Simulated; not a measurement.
# C2H4S2P2, Hartree-Fock: a self-consistent calculation at fixed positions

Program: an electronic-structure code (development build), plane waves with its own PAW datasets. The cell is a known structure type with other elements put in, then strained and with its atoms displaced. It was generated, and needn't be a real material.

## Input

Lengths are in Å, energies in eV and positions fractional. Keys for the starting density, mixing and convergence are left out.

```yaml
crystal:
  lattice:
    - [6.631095, -0.244006, 0.210585]
    - [-0.149545, 4.216988, 0.07955]
    - [-1.388478, 0.148024, 4.71287]
  atoms:
    - { symbol: C, position: [0.197109, 0.864416, 0.343877] }
    - { symbol: C, position: [0.805562, 0.370551, 0.662389] }
    - { symbol: H, position: [0.139934, 0.602502, 0.285744] }
    - { symbol: H, position: [0.848517, 0.108138, 0.718262] }
    - { symbol: H, position: [0.267411, 0.887662, 0.572295] }
    - { symbol: H, position: [0.732985, 0.380766, 0.416816] }
    - { symbol: S, position: [0.368919, 0.981193, 0.173923] }
    - { symbol: S, position: [0.626899, 0.487594, 0.812508] }
    - { symbol: P, position: [0.014598, 0.014545, 0.267059] }
    - { symbol: P, position: [0.003049, 0.556013, 0.747807] }
kpoints:
  mp_grid: { grid: [2, 3, 3], shift: [0, 0, 0] }
magnetization:
  spin_polarized: false
scf:
  occupations: { method: gaussian, width: 0.0781 }
hamiltonian:
  pseudopotentials: { kind: paw }
  xc: hf
basis:
  ecutwfc: 420
```

## Result

The hybrid ran on the mesh above. Its free energy and density were then corrected to a 3×4×4 mesh, by adding the change that a PBE run showed between the two meshes.

- Free energy: -3797.1461 eV per cell, -379.7146 eV per atom (its zero depends on the PAW datasets)
- Valence electrons: 34
- k-points at the start of the run: 10
- Spin: not polarised

Electrons near each atom are the smooth valence density's integral over a sphere (radii in Å: C 1.06, H 0.66, S 1.32, P 1.39). The spheres may overlap, only waves up to 11 Å⁻¹ are summed, and the values aren't ionic charges.

| Atom | Electrons |
|---|---|
| C 1 | 5.30 |
| C 2 | 5.01 |
| H 3 | 0.76 |
| H 4 | 0.80 |
| H 5 | 0.82 |
| H 6 | 0.76 |
| S 7 | 5.82 |
| S 8 | 5.57 |
| P 9 | 5.40 |
| P 10 | 5.17 |

Long-wave Fourier components of the smooth valence density, as its integral over the cell times exp(-iG·r), in electrons:

| h k l | d, Å | Re | Im |
|---|---|---|---|
| 1 0 0 | 6.412 | 3.75 | -0.43 |
| 0 0 1 | 4.752 | -1.86 | 0.14 |
| 1 0 -1 | 4.376 | 7.09 | -0.37 |
| 0 1 0 | 4.206 | 0.20 | 1.01 |
| 1 -1 0 | 3.616 | -5.99 | -9.34 |
| 1 0 1 | 3.430 | -12.2 | -0.23 |
| 1 1 0 | 3.426 | 5.92 | -7.84 |
| 0 1 1 | 3.216 | 3.03 | -10.6 |
| 2 0 0 | 3.206 | -2.29 | -0.27 |
| 1 -1 -1 | 3.159 | 2.96 | 1.33 |
| 0 1 -1 | 3.086 | -3.19 | 9.30 |
| 2 0 -1 | 3.032 | 1.73 | 0.00 |
| 1 1 -1 | 2.920 | -3.18 | 0.81 |
| 1 -1 1 | 2.660 | 1.16 | 0.95 |

This state isn't known to be the ground state.
